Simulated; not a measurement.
# YCl6NaCs2, PBE: a self-consistent calculation at fixed positions

Program: an electronic-structure code (development build), plane waves with its own PAW datasets. The cell is a known structure type with other elements put in, at an estimated volume. It was generated, and needn't be a real material.

## Input

Lengths are in Å, energies in eV and positions fractional. Keys for the starting density, mixing and convergence are left out.

```yaml
crystal:
  lattice:
    - [0.0, 5.339423, 5.339423]
    - [5.339423, 0.0, 5.339423]
    - [5.339423, 5.339423, 0.0]
  atoms:
    - { symbol: "Y", position: [0.0, 0.0, 0.0] }
    - { symbol: Cl, position: [0.74954, 0.25046, 0.25046] }
    - { symbol: Cl, position: [0.25046, 0.74954, 0.25046] }
    - { symbol: Cl, position: [0.25046, 0.74954, 0.74954] }
    - { symbol: Cl, position: [0.74954, 0.25046, 0.74954] }
    - { symbol: Cl, position: [0.25046, 0.25046, 0.74954] }
    - { symbol: Cl, position: [0.74954, 0.74954, 0.25046] }
    - { symbol: Na, position: [0.5, 0.5, 0.5] }
    - { symbol: Cs, position: [0.25, 0.25, 0.25] }
    - { symbol: Cs, position: [0.75, 0.75, 0.75] }
kpoints:
  mp_grid: { grid: [3, 3, 3], shift: [0.0, 0.0, 0.0] }
magnetization:
  spin_polarized: false
scf:
  occupations: { method: fermi_dirac, width: 0.0808 }
  lower_state_search: "off"
hamiltonian:
  pseudopotentials: { kind: paw }
  xc: pbe
total_charge: -1
basis:
  ecutwfc: 420
```

## Result

- Free energy: -23167.6025 eV per cell, -2316.7602 eV per atom (its zero depends on the PAW datasets)
- Energy extrapolated to zero smearing: -23167.5284 eV per cell
- Valence electrons: 81
- k-points at the start of the run: 4
- Spin: not polarised

Electrons near each atom are the smooth valence density's integral over a sphere (radii in Å: Y 1.40, Cl 1.28, Na 1.40, Cs 1.40). The spheres may overlap, only waves up to 11 Å⁻¹ are summed, and the values aren't ionic charges.

| Atom | Electrons |
|---|---|
| Y 1 | 9.01 |
| Cl 2 | 6.27 |
| Cl 3 | 6.27 |
| Cl 4 | 6.27 |
| Cl 5 | 6.27 |
| Cl 6 | 6.27 |
| Cl 7 | 6.27 |
| Na 8 | 8.40 |
| Cs 9 | 6.70 |
| Cs 10 | 6.70 |

Long-wave Fourier components of the smooth valence density, as its integral over the cell times exp(-iG·r), in electrons:

| h k l | d, Å | Re | Im |
|---|---|---|---|
| 0 0 1 | 6.165 | 0.61 | 0.00 |
| 0 1 0 | 6.165 | 0.61 | 0.00 |
| 1 0 0 | 6.165 | 0.61 | 0.00 |
| 1 1 1 | 6.165 | 0.61 | 0.00 |
| 0 1 1 | 5.339 | 15.6 | 0.00 |
| 1 0 1 | 5.339 | 15.6 | 0.00 |
| 1 1 0 | 5.339 | 15.6 | 0.00 |
| 1 2 1 | 3.776 | 13.2 | 0.00 |
| 2 1 1 | 3.776 | 13.2 | 0.00 |
| 0 1 -1 | 3.776 | 13.2 | 0.00 |
| 1 0 -1 | 3.776 | 13.2 | 0.00 |
| 1 1 2 | 3.776 | 13.2 | 0.00 |
| 1 -1 0 | 3.776 | 13.2 | 0.00 |
| 0 1 2 | 3.220 | -1.10 | 0.00 |

This state isn't known to be the ground state.
